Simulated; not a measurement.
# Se4SnCdCu2, PBE: a self-consistent calculation at fixed positions

Program: an electronic-structure code (development build), plane waves with its own PAW datasets. The cell is strained, with displaced atoms. It was generated, and needn't be a real material.

## Input

Lengths are in Å, energies in eV and positions fractional. Keys for the starting density, mixing and convergence are left out.

```yaml
crystal:
  lattice:
    - [-0.005757, 5.623671, 0.024553]
    - [5.569866, -0.005757, 0.114051]
    - [2.670579, 2.784958, -5.532982]
  atoms:
    - { symbol: Se, position: [0.38059, 0.358626, 0.721564] }
    - { symbol: Se, position: [0.563095, 0.131408, 0.272978] }
    - { symbol: Se, position: [0.826081, 0.86674, 0.757398] }
    - { symbol: Se, position: [0.107437, 0.576507, 0.276999] }
    - { symbol: Sn, position: [0.475229, 0.494606, 0.986215] }
    - { symbol: Cd, position: [0.994387, 0.020817, 0.035832] }
    - { symbol: Cu, position: [0.788697, 0.301667, 0.425537] }
    - { symbol: Cu, position: [0.240891, 0.748121, 0.469079] }
kpoints:
  mp_grid: { grid: [4, 4, 3], shift: [0.0, 0.5, 0.0] }
magnetization:
  spin_polarized: false
scf:
  occupations: { method: gaussian, width: 0.0368 }
  lower_state_search: "off"
hamiltonian:
  pseudopotentials: { kind: paw }
  xc: pbe
basis:
  ecutwfc: 420
```

## Result

- Free energy: -49405.7134 eV per cell, -6175.7142 eV per atom (its zero depends on the PAW datasets)
- Energy extrapolated to zero smearing: -49405.7134 eV per cell
- Valence electrons: 136
- k-points at the start of the run: 24
- Spin: not polarised

Electrons near each atom are the smooth valence density's integral over a sphere (radii in Å: Se 1.40, Sn 1.40, Cd 1.40, Cu 1.40). The spheres may overlap, only waves up to 11 Å⁻¹ are summed, and the values aren't ionic charges.

| Atom | Electrons |
|---|---|
| Se 1 | 15.26 |
| Se 2 | 15.32 |
| Se 3 | 15.15 |
| Se 4 | 15.79 |
| Sn 5 | 12.63 |
| Cd 6 | 18.87 |
| Cu 7 | 19.14 |
| Cu 8 | 18.71 |

Long-wave Fourier components of the smooth valence density, as its integral over the cell times exp(-iG·r), in electrons:

| h k l | d, Å | Re | Im |
|---|---|---|---|
| 0 0 1 | 5.599 | -10.3 | -14.0 |
| 0 1 0 | 5.067 | -2.19 | -5.84 |
| 1 0 0 | 5.043 | 5.49 | -2.00 |
| 1 0 1 | 5.008 | 1.39 | -4.61 |
| 0 1 1 | 4.906 | 5.23 | -0.85 |
| 1 -1 0 | 3.961 | -6.24 | 0.38 |
| 1 1 1 | 3.951 | -7.11 | -6.17 |
| 1 1 0 | 3.283 | 37.1 | 36.9 |
| 1 -1 1 | 3.268 | 48.2 | 56.9 |
| 1 -1 -1 | 3.200 | 55.9 | -44.8 |
| 1 1 2 | 3.177 | 56.3 | -36.0 |
| 0 1 -1 | 3.160 | 18.4 | -3.06 |
| 1 0 -1 | 3.122 | 4.06 | 10.2 |
| 1 0 2 | 3.097 | 3.42 | -7.18 |

This state isn't known to be the ground state.
